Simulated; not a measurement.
# C2Yb2, PBE +U: a self-consistent calculation at fixed positions

Program: an electronic-structure code (development build), plane waves with its own PAW datasets. The cell is a known structure type with other elements put in, at an estimated volume. It was generated, and needn't be a real material.

## Input

Lengths are in Å, energies in eV and positions fractional. Keys for the starting density, mixing and convergence are left out.

```yaml
crystal:
  lattice:
    - [0.0, 4.7216137, 4.7216137]
    - [2.36080685, 0.0, 2.36080685]
    - [2.36080685, 2.36080685, 0.0]
  atoms:
    - { symbol: C, position: [0.0, 0.0, 0.0], spin: 0.0 }
    - { symbol: C, position: [0.5, 0.0, 0.0], spin: 0.0 }
    - { symbol: Yb, position: [0.25, 0.5, 0.5], spin: 1.0 }
    - { symbol: Yb, position: [0.75, 0.5, 0.5], spin: 1.0 }
kpoints:
  mp_grid: { grid: [4, 7, 7], shift: [0.0, 0.5, 0.5] }
magnetization:
  spin_polarized: true
scf:
  occupations: { method: fermi_dirac }
hamiltonian:
  pseudopotentials: { kind: paw }
  xc: pbe
  hubbard:
    projectors: all-electron-ortho-atomic
    sites: [{ species: Yb, l: f, u_eff: 4.3 }]
basis:
  ecutwfc: 420
```

## Result

- Free energy: -28088.0558 eV per cell, -7022.0139 eV per atom (its zero depends on the PAW datasets)
- Energy extrapolated to zero smearing: -28088.0093 eV per cell
- Valence electrons: 56
- k-points at the start of the run: 99 (the crystal's symmetry wasn't imposed)
- Spin: collinear
- Total spin moment of the cell: about 1.8 μB

Electrons near each atom are the smooth valence density's integral over a sphere (radii in Å: C 1.06, Yb 1.40). The spheres may overlap, only waves up to 11 Å⁻¹ are summed, and the values aren't ionic charges. The spin moments are the program's own, from other spheres that don't overlap.

| Atom | Electrons | Spin moment, μB |
|---|---|---|
| C 1 | 3.77 | -0.03 |
| C 2 | 3.77 | -0.03 |
| Yb 3 | 22.39 | 0.94 |
| Yb 4 | 22.39 | 0.94 |

Long-wave Fourier components of the smooth valence density, as its integral over the cell times exp(-iG·r), in electrons:

| h k l | d, Å | Re | Im |
|---|---|---|---|
| 0 0 1 | 2.726 | -26.3 | 0.00 |
| 0 1 0 | 2.726 | -26.3 | 0.00 |
| 2 0 0 | 2.726 | -26.3 | 0.00 |
| 2 1 1 | 2.726 | -26.3 | 0.00 |
| 0 1 1 | 2.361 | 30.9 | 0.00 |
| 2 0 1 | 2.361 | 30.9 | 0.00 |
| 2 1 0 | 2.361 | 30.9 | 0.00 |
| 0 1 -1 | 1.669 | 19.9 | 0.00 |
| 2 0 -1 | 1.669 | 19.9 | 0.00 |
| 2 1 2 | 1.669 | 19.9 | 0.00 |
| 2 -1 0 | 1.669 | 19.9 | 0.00 |
| 2 2 1 | 1.669 | 19.9 | 0.00 |
| 4 1 1 | 1.669 | 19.9 | 0.00 |
| 0 1 2 | 1.424 | -13.6 | 0.00 |

This state isn't known to be the ground state.
